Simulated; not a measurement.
# Sm2S6Yb2, r2SCAN: a self-consistent calculation at fixed positions

Program: an electronic-structure code (development build), plane waves with its own PAW datasets. The cell is a known structure type with other elements put in, at an estimated volume. It was generated, and needn't be a real material.

## Input

Lengths are in Å, energies in eV and positions fractional. Keys for the starting density, mixing and convergence are left out.

```yaml
crystal:
  lattice:
    - [3.876529, 0.0, 0.0]
    - [1.938264, -6.353687, 0.0]
    - [0.0, 0.0, -9.60849]
  atoms:
    - { symbol: Sm, position: [0.7494, 0.5012, 0.75] }
    - { symbol: Sm, position: [0.2506, 0.4988, 0.25] }
    - { symbol: S, position: [0.35482, 0.29036, 0.93481] }
    - { symbol: S, position: [0.64518, 0.70964, 0.43481] }
    - { symbol: S, position: [0.64518, 0.70964, 0.06519] }
    - { symbol: S, position: [0.35482, 0.29036, 0.56519] }
    - { symbol: S, position: [0.09061, 0.81878, 0.75] }
    - { symbol: S, position: [0.90939, 0.18122, 0.25] }
    - { symbol: Yb, position: [0.0, 0.0, 0.0] }
    - { symbol: Yb, position: [0.0, 0.0, 0.5] }
kpoints:
  mp_grid: { grid: [5, 3, 2], shift: [0.0, 0.0, 0.0] }
magnetization:
  spin_polarized: false
scf:
  occupations: { method: fermi_dirac }
hamiltonian:
  pseudopotentials: { kind: paw }
  xc: r2scan
basis:
  ecutwfc: 500
```

## Result

- Free energy: -49573.8061 eV per cell, -4957.3806 eV per atom (its zero depends on the PAW datasets)
- Energy extrapolated to zero smearing: -49573.4127 eV per cell
- Valence electrons: 116
- k-points at the start of the run: 16 (the crystal's symmetry wasn't imposed)
- Spin: not polarised

Electrons near each atom are the smooth valence density's integral over a sphere (radii in Å: Sm 1.40, S 1.32, Yb 1.40). The spheres may overlap, only waves up to 11 Å⁻¹ are summed, and the values aren't ionic charges.

| Atom | Electrons |
|---|---|
| Sm 1 | 13.53 |
| Sm 2 | 13.53 |
| S 3 | 5.34 |
| S 4 | 5.34 |
| S 5 | 5.34 |
| S 6 | 5.34 |
| S 7 | 5.43 |
| S 8 | 5.43 |
| Yb 9 | 21.99 |
| Yb 10 | 21.99 |

Long-wave Fourier components of the smooth valence density, as its integral over the cell times exp(-iG·r), in electrons:

| h k l | d, Å | Re | Im |
|---|---|---|---|
| 0 1 0 | 6.354 | 15.4 | 0.00 |
| 0 1 1 | 5.300 | -1.53 | 0.00 |
| 0 1 -1 | 5.300 | 1.53 | 0.00 |
| 0 0 2 | 4.804 | 19.4 | 0.00 |
| 0 1 2 | 3.832 | 52.2 | 0.00 |
| 0 1 -2 | 3.832 | 52.2 | 0.00 |
| 1 0 0 | 3.708 | 33.5 | 0.00 |
| 1 1 0 | 3.708 | 33.5 | 0.00 |
| 1 0 1 | 3.459 | -11.6 | 0.00 |
| 1 0 -1 | 3.459 | 11.6 | 0.00 |
| 1 1 1 | 3.459 | 11.6 | 0.00 |
| 1 1 -1 | 3.459 | -11.6 | 0.00 |
| 0 2 0 | 3.177 | 37.9 | 0.00 |
| 0 2 1 | 3.016 | -5.90 | 0.00 |

This state isn't known to be the ground state.
